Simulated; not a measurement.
# Ge4Hf4, PBE0: a self-consistent calculation at fixed positions

Program: an electronic-structure code (development build), plane waves with its own PAW datasets. The cell is a known structure type with other elements put in, at an estimated volume. It was generated, and needn't be a real material.

## Input

Lengths are in Å, energies in eV and positions fractional. Keys for the starting density, mixing and convergence are left out.

```yaml
crystal:
  lattice:
    - [5.334943, 0.0, 0.0]
    - [0.0, 5.334943, 0.0]
    - [0.0, 0.0, 5.334943]
  atoms:
    - { symbol: Ge, position: [0.845, 0.845, 0.845] }
    - { symbol: Ge, position: [0.655, 0.155, 0.345] }
    - { symbol: Ge, position: [0.345, 0.655, 0.155] }
    - { symbol: Ge, position: [0.155, 0.345, 0.655] }
    - { symbol: Hf, position: [0.155, 0.155, 0.155] }
    - { symbol: Hf, position: [0.345, 0.845, 0.655] }
    - { symbol: Hf, position: [0.655, 0.345, 0.845] }
    - { symbol: Hf, position: [0.845, 0.655, 0.345] }
kpoints:
  mp_grid: { grid: [2, 2, 2], shift: [0, 0, 0] }
magnetization:
  spin_polarized: false
scf:
  occupations: { method: fermi_dirac }
hamiltonian:
  pseudopotentials: { kind: paw }
  xc: pbe0
basis:
  ecutwfc: 420
```

## Result

The hybrid ran on the mesh above. Its free energy and density were then corrected to a 4×4×4 mesh, by adding the change that a PBE run showed between the two meshes.

- Free energy: -80064.3076 eV per cell, -10008.0385 eV per atom (its zero depends on the PAW datasets)
- Valence electrons: 160
- k-points at the start of the run: 4
- Spin: not polarised

Electrons near each atom are the smooth valence density's integral over a sphere (radii in Å: Ge 1.40, Hf 1.40). The spheres may overlap, only waves up to 11 Å⁻¹ are summed, and the values aren't ionic charges.

| Atom | Electrons |
|---|---|
| Ge 1 | 13.08 |
| Ge 2 | 13.08 |
| Ge 3 | 13.08 |
| Ge 4 | 13.08 |
| Hf 5 | 23.89 |
| Hf 6 | 23.89 |
| Hf 7 | 23.89 |
| Hf 8 | 23.89 |

Long-wave Fourier components of the smooth valence density, as the integral over the cell of the density times exp(-iG·r), in electrons:

| h k l | d, Å | Re | Im |
|---|---|---|---|
| 0 1 1 | 3.772 | 0.00 | -16.6 |
| 0 1 -1 | 3.772 | 0.00 | -16.6 |
| 1 0 1 | 3.772 | 0.00 | -16.6 |
| 1 0 -1 | 3.772 | 0.00 | 16.6 |
| 1 1 0 | 3.772 | 0.00 | -16.6 |
| 1 -1 0 | 3.772 | 0.00 | -16.6 |
| 1 1 1 | 3.080 | 19.4 | 17.6 |
| 1 1 -1 | 3.080 | 19.4 | -17.6 |
| 1 -1 1 | 3.080 | 19.4 | -17.6 |
| 1 -1 -1 | 3.080 | 19.4 | 17.6 |
| 0 0 2 | 2.667 | -36.7 | 0.00 |
| 0 2 0 | 2.667 | -36.7 | 0.00 |
| 2 0 0 | 2.667 | -36.7 | 0.00 |
| 0 1 2 | 2.386 | 0.00 | -12.8 |

This state isn't known to be the ground state.
